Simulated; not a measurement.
# Sm4Bi4, PBE +U: a self-consistent calculation at fixed positions

Program: an electronic-structure code (development build), plane waves with its own PAW datasets. The cell is strained, with displaced atoms. It was generated, and needn't be a real material.

## Input

Lengths are in Å, energies in eV and positions fractional. Keys for the starting density, mixing and convergence are left out.

```yaml
crystal:
  lattice:
    - [-3.160571, 3.159961, 6.331863]
    - [3.118728, -3.147159, 6.304541]
    - [3.107222, 3.121133, -0.00726]
  atoms:
    - { symbol: Sm, position: [0.994492, 0.010327, 0.999534], spin: 5.0 }
    - { symbol: Sm, position: [0.992793, 0.499747, 0.492917], spin: -5.0 }
    - { symbol: Sm, position: [0.505183, 0.001122, 0.500735], spin: 5.0 }
    - { symbol: Sm, position: [0.502159, 0.487318, 0.993312], spin: -5.0 }
    - { symbol: Bi, position: [0.244729, 0.263179, 0.999446], spin: 0.0 }
    - { symbol: Bi, position: [0.256669, 0.747954, 0.495884], spin: 0.0 }
    - { symbol: Bi, position: [0.738772, 0.255553, 0.499661], spin: 0.0 }
    - { symbol: Bi, position: [0.749387, 0.753444, 0.99644], spin: 0.0 }
kpoints:
  mp_grid: { grid: [3, 3, 4], shift: [0.0, 0.0, 0.0] }
magnetization:
  spin_polarized: true
scf:
  occupations: { method: fermi_dirac }
hamiltonian:
  pseudopotentials: { kind: paw }
  xc: pbe
  hubbard:
    projectors: all-electron-ortho-atomic
    sites: [{ species: Sm, l: f, u: 7.45, j: 0.58 }]
basis:
  ecutwfc: 420
```

## Result

- Free energy: -82566.3075 eV per cell, -10320.7884 eV per atom (its zero depends on the PAW datasets)
- Energy extrapolated to zero smearing: -82566.2480 eV per cell
- Valence electrons: 124
- k-points at the start of the run: 19
- Spin: collinear
- Total spin moment of the cell: about 0.1 μB

Electrons near each atom are the smooth valence density's integral over a sphere (radii in Å: Sm 1.40, Bi 1.40). The spheres may overlap, only waves up to 11 Å⁻¹ are summed, and the values aren't ionic charges. The spin moments are the program's own, from other spheres that don't overlap.

| Atom | Electrons | Spin moment, μB |
|---|---|---|
| Sm 1 | 13.61 | 5.23 |
| Sm 2 | 13.62 | -5.15 |
| Sm 3 | 13.61 | 5.15 |
| Sm 4 | 13.64 | -5.12 |
| Bi 5 | 13.12 | 0.00 |
| Bi 6 | 13.07 | 0.00 |
| Bi 7 | 13.16 | 0.00 |
| Bi 8 | 13.11 | 0.00 |

Long-wave Fourier components of the smooth valence density, as its integral over the cell times exp(-iG·r), in electrons:

| h k l | d, Å | Re | Im |
|---|---|---|---|
| 1 0 0 | 7.297 | -1.12 | 1.74 |
| 0 1 0 | 7.255 | -1.44 | -2.07 |
| 1 1 0 | 6.318 | 0.00 | 1.34 |
| 1 -1 0 | 4.450 | -0.08 | 0.86 |
| 0 0 1 | 4.404 | 0.02 | 0.04 |
| 2 1 0 | 3.816 | -1.69 | -2.25 |
| 1 2 0 | 3.798 | 1.17 | -1.62 |
| 0 1 -1 | 3.774 | -0.19 | -1.50 |
| 1 0 1 | 3.773 | 1.02 | -1.21 |
| 1 0 -1 | 3.768 | 1.83 | 0.60 |
| 0 1 1 | 3.756 | -0.02 | -1.27 |
| 2 0 0 | 3.649 | 2.21 | -0.58 |
| 0 2 0 | 3.628 | 2.12 | 2.60 |
| 1 1 -1 | 3.619 | 2.19 | 0.67 |

This state isn't known to be the ground state. An open f shell has many self-consistent states, and a run often ends in a higher one.
